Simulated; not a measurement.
# I2Zn2BrO7H2, a composed functional: a self-consistent calculation at fixed positions

Program: an electronic-structure code (development build), plane waves with its own PAW datasets. The cell is a crystal's, with a point defect. It was generated, and needn't be a real material.

## Input

Lengths are in Å, energies in eV and positions fractional. Keys for the starting density, mixing and convergence are left out.

```yaml
crystal:
  lattice:
    - [4.748403, -0.014703, -0.03255]
    - [2.391868, -5.896312, -0.124275]
    - [0.046195, -0.121674, -6.66023]
  atoms:
    - { symbol: I, position: [0.759736, 0.396295, 0.62605] }
    - { symbol: I, position: [0.153936, 0.612751, 0.140003] }
    - { symbol: Zn, position: [0.463281, 0.012504, 0.880813] }
    - { symbol: Zn, position: [0.460929, 0.986253, 0.395488] }
    - { symbol: Br, position: [0.683452, 0.106418, 0.643977] }
    - { symbol: O, position: [0.832829, 0.879986, 0.1395] }
    - { symbol: O, position: [0.040004, 0.310728, 0.423098] }
    - { symbol: O, position: [0.360823, 0.672646, 0.926633] }
    - { symbol: O, position: [0.561447, 0.317175, 0.433718] }
    - { symbol: O, position: [0.898328, 0.675593, 0.92282] }
    - { symbol: O, position: [0.200383, 0.177358, 0.165548] }
    - { symbol: O, position: [0.380049, 0.831993, 0.651744] }
    - { symbol: H, position: [0.035769, 0.334652, 0.142511] }
    - { symbol: H, position: [0.361298, 0.667798, 0.649636] }
kpoints:
  mp_grid: { grid: [4, 3, 3], shift: [0.0, 0.0, 0.5] }
magnetization:
  spin_polarized: false
scf:
  occupations: { method: cold, width: 0.0101 }
  lower_state_search: "off"
hamiltonian:
  pseudopotentials: { kind: paw }
  xc: { exchange: r2scan, correlation: pbesol }
total_charge: -1
basis:
  ecutwfc: 500
```

## Result

- Free energy: -28519.2903 eV per cell, -2037.0922 eV per atom (its zero depends on the PAW datasets)
- Energy extrapolated to zero smearing: -28519.2902 eV per cell
- Valence electrons: 110
- k-points at the start of the run: 19
- Spin: not polarised

Electrons near each atom are the smooth valence density's integral over a sphere (radii in Å: I 1.40, Zn 1.40, Br 1.40, O 0.95, H 0.66). The spheres may overlap, only waves up to 11 Å⁻¹ are summed, and the values aren't ionic charges.

| Atom | Electrons |
|---|---|
| I 1 | 16.49 |
| I 2 | 16.19 |
| Zn 3 | 11.47 |
| Zn 4 | 11.42 |
| Br 5 | 7.66 |
| O 6 | 5.80 |
| O 7 | 5.82 |
| O 8 | 5.78 |
| O 9 | 6.03 |
| O 10 | 5.79 |
| O 11 | 5.81 |
| O 12 | 5.81 |
| H 13 | 0.97 |
| H 14 | 0.85 |

Long-wave Fourier components of the smooth valence density, as its integral over the cell times exp(-iG·r), in electrons:

| h k l | d, Å | Re | Im |
|---|---|---|---|
| 0 0 1 | 6.656 | -1.97 | 0.12 |
| 0 1 0 | 5.886 | 2.22 | 0.65 |
| 0 1 1 | 4.492 | 0.17 | 25.6 |
| 1 1 0 | 4.412 | -11.9 | -1.97 |
| 1 0 0 | 4.395 | -11.2 | -3.19 |
| 0 1 -1 | 4.332 | -0.61 | 24.4 |
| 1 1 1 | 3.723 | 7.12 | 27.8 |
| 1 0 -1 | 3.669 | 26.3 | -1.46 |
| 1 0 1 | 3.666 | -4.45 | -27.9 |
| 1 1 -1 | 3.634 | -23.4 | 9.21 |
| 0 0 2 | 3.328 | 6.13 | -6.46 |
| 1 2 0 | 3.033 | -36.5 | -2.53 |
| 1 -1 0 | 3.016 | -32.1 | -4.71 |
| 0 1 2 | 2.944 | -1.27 | 15.7 |

This state isn't known to be the ground state.
